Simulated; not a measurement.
# Te5Rb2Y2Ag2, a composed functional: a self-consistent calculation at fixed positions

Program: an electronic-structure code (development build), plane waves with its own PAW datasets. The cell is a crystal's, with a point defect. It was generated, and needn't be a real material.

## Input

Lengths are in Å, energies in eV and positions fractional. Keys for the starting density, mixing and convergence are left out.

```yaml
crystal:
  lattice:
    - [9.393471, 0.07823, -0.278622]
    - [0.036664, 4.306363, 0.017257]
    - [-4.46905, 0.006787, 10.30979]
  atoms:
    - { symbol: Te, position: [0.053026, 0.720569, 0.859052] }
    - { symbol: Te, position: [0.895955, 0.280683, 0.134529] }
    - { symbol: Rb, position: [0.753236, 0.288204, 0.728047] }
    - { symbol: Rb, position: [0.227893, 0.684053, 0.252168] }
    - { symbol: Te, position: [0.534429, 0.795694, 0.859947] }
    - { symbol: "Y", position: [0.663192, 0.782577, 0.153959] }
    - { symbol: "Y", position: [0.262039, 0.277815, 0.811345] }
    - { symbol: Te, position: [0.720606, 0.778414, 0.44535] }
    - { symbol: Te, position: [0.247251, 0.237397, 0.537389] }
    - { symbol: Ag, position: [0.076634, 0.83053, 0.596821] }
    - { symbol: Ag, position: [0.933015, 0.248998, 0.392712] }
kpoints:
  mp_grid: { grid: [2, 4, 2], shift: [0.0, 0.0, 0.0] }
magnetization:
  spin_polarized: false
scf:
  occupations: { method: fermi_dirac }
  lower_state_search: "off"
hamiltonian:
  pseudopotentials: { kind: paw }
  xc:
    exchange: { pbe: { weight: 1.0, kappa: 0.938, mu: 0.1612 } }
    correlation: { pbe: { weight: 1.0, beta: 0.0355 } }
basis:
  ecutwfc: 420
```

## Result

- Free energy: -63995.4083 eV per cell, -5817.7644 eV per atom (its zero depends on the PAW datasets)
- Energy extrapolated to zero smearing: -63995.3732 eV per cell
- Valence electrons: 158
- k-points at the start of the run: 12
- Spin: not polarised

Electrons near each atom are the smooth valence density's integral over a sphere (radii in Å: Te 1.40, Rb 1.40, Y 1.40, Ag 1.40). The spheres may overlap, only waves up to 11 Å⁻¹ are summed, and the values aren't ionic charges.

| Atom | Electrons |
|---|---|
| Te 1 | 14.18 |
| Te 2 | 14.16 |
| Rb 3 | 7.47 |
| Rb 4 | 7.45 |
| Te 5 | 14.18 |
| Y 6 | 8.75 |
| Y 7 | 8.79 |
| Te 8 | 14.08 |
| Te 9 | 14.18 |
| Ag 10 | 18.05 |
| Ag 11 | 18.05 |

Long-wave Fourier components of the smooth valence density, as its integral over the cell times exp(-iG·r), in electrons:

| h k l | d, Å | Re | Im |
|---|---|---|---|
| 0 0 1 | 10.172 | -20.7 | 10.7 |
| 1 0 -1 | 8.555 | -45.2 | 13.7 |
| 1 0 0 | 8.507 | 36.8 | 4.96 |
| 1 0 -2 | 5.518 | 10.5 | 8.39 |
| 1 0 1 | 5.480 | 6.08 | -0.20 |
| 0 0 2 | 5.086 | 2.99 | 12.5 |
| 2 0 -1 | 4.698 | -4.44 | -7.00 |
| 0 1 0 | 4.306 | 6.00 | 9.33 |
| 2 0 -2 | 4.277 | 1.92 | -18.6 |
| 2 0 0 | 4.253 | -2.70 | -13.5 |
| 0 1 1 | 3.978 | -23.0 | 15.1 |
| 0 1 -1 | 3.953 | 5.01 | 5.41 |
| 1 1 0 | 3.871 | -5.95 | -14.6 |
| 1 1 -1 | 3.864 | 21.6 | 0.95 |

This state isn't known to be the ground state.
